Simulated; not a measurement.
# Ga2Zr4, r2SCAN: a self-consistent calculation at fixed positions

Program: an electronic-structure code (development build), plane waves with its own PAW datasets. The cell is strained, with displaced atoms. It was generated, and needn't be a real material.

## Input

Lengths are in Å, energies in eV and positions fractional. Keys for the starting density, mixing and convergence are left out.

```yaml
crystal:
  lattice:
    - [-0.003964, 0.002874, 5.5172]
    - [3.401506, -3.376733, 2.754382]
    - [3.412527, 3.38379, -2.759273]
  atoms:
    - { symbol: Ga, position: [0.186555, 0.997359, 0.953265] }
    - { symbol: Ga, position: [0.70912, 0.014985, 0.949252] }
    - { symbol: Zr, position: [0.684195, 0.482715, 0.906333] }
    - { symbol: Zr, position: [0.169588, 0.184406, 0.459893] }
    - { symbol: Zr, position: [0.323538, 0.577761, 0.191494] }
    - { symbol: Zr, position: [0.842126, 0.779051, 0.472251] }
kpoints:
  mp_grid: { grid: [4, 4, 4], shift: [0.0, 0.0, 0.5] }
magnetization:
  spin_polarized: false
scf:
  occupations: { method: fermi_dirac }
  lower_state_search: "off"
hamiltonian:
  pseudopotentials: { kind: paw }
  xc: r2scan
basis:
  ecutwfc: 500
```

## Result

- Free energy: -24361.8946 eV per cell, -4060.3158 eV per atom (its zero depends on the PAW datasets)
- Energy extrapolated to zero smearing: -24361.8086 eV per cell
- Valence electrons: 74
- k-points at the start of the run: 32
- Spin: not polarised

Electrons near each atom are the smooth valence density's integral over a sphere (radii in Å: Ga 1.40, Zr 1.40). The spheres may overlap, only waves up to 11 Å⁻¹ are summed, and the values aren't ionic charges.

| Atom | Electrons |
|---|---|
| Ga 1 | 12.49 |
| Ga 2 | 12.42 |
| Zr 3 | 10.10 |
| Zr 4 | 10.03 |
| Zr 5 | 10.01 |
| Zr 6 | 10.00 |

Long-wave Fourier components of the smooth valence density, as its integral over the cell times exp(-iG·r), in electrons:

| h k l | d, Å | Re | Im |
|---|---|---|---|
| 0 0 1 | 4.805 | 14.4 | -0.38 |
| 0 1 0 | 4.795 | 10.7 | 2.94 |
| 1 0 -1 | 4.291 | 1.07 | 4.12 |
| 1 1 0 | 4.285 | 2.40 | -2.52 |
| 1 0 0 | 4.277 | 2.97 | 0.35 |
| 1 1 -1 | 4.273 | 11.8 | -1.88 |
| 0 1 1 | 3.407 | 10.2 | 6.12 |
| 0 1 -1 | 3.382 | 3.73 | -7.57 |
| 2 1 -1 | 2.759 | 3.90 | -6.35 |
| 1 0 -2 | 2.667 | 13.7 | 3.00 |
| 1 1 1 | 2.665 | 16.4 | -2.04 |
| 1 -1 -1 | 2.665 | -14.8 | 0.39 |
| 1 2 0 | 2.661 | -13.9 | 2.41 |
| 1 0 1 | 2.657 | -13.8 | 2.73 |

This state isn't known to be the ground state.
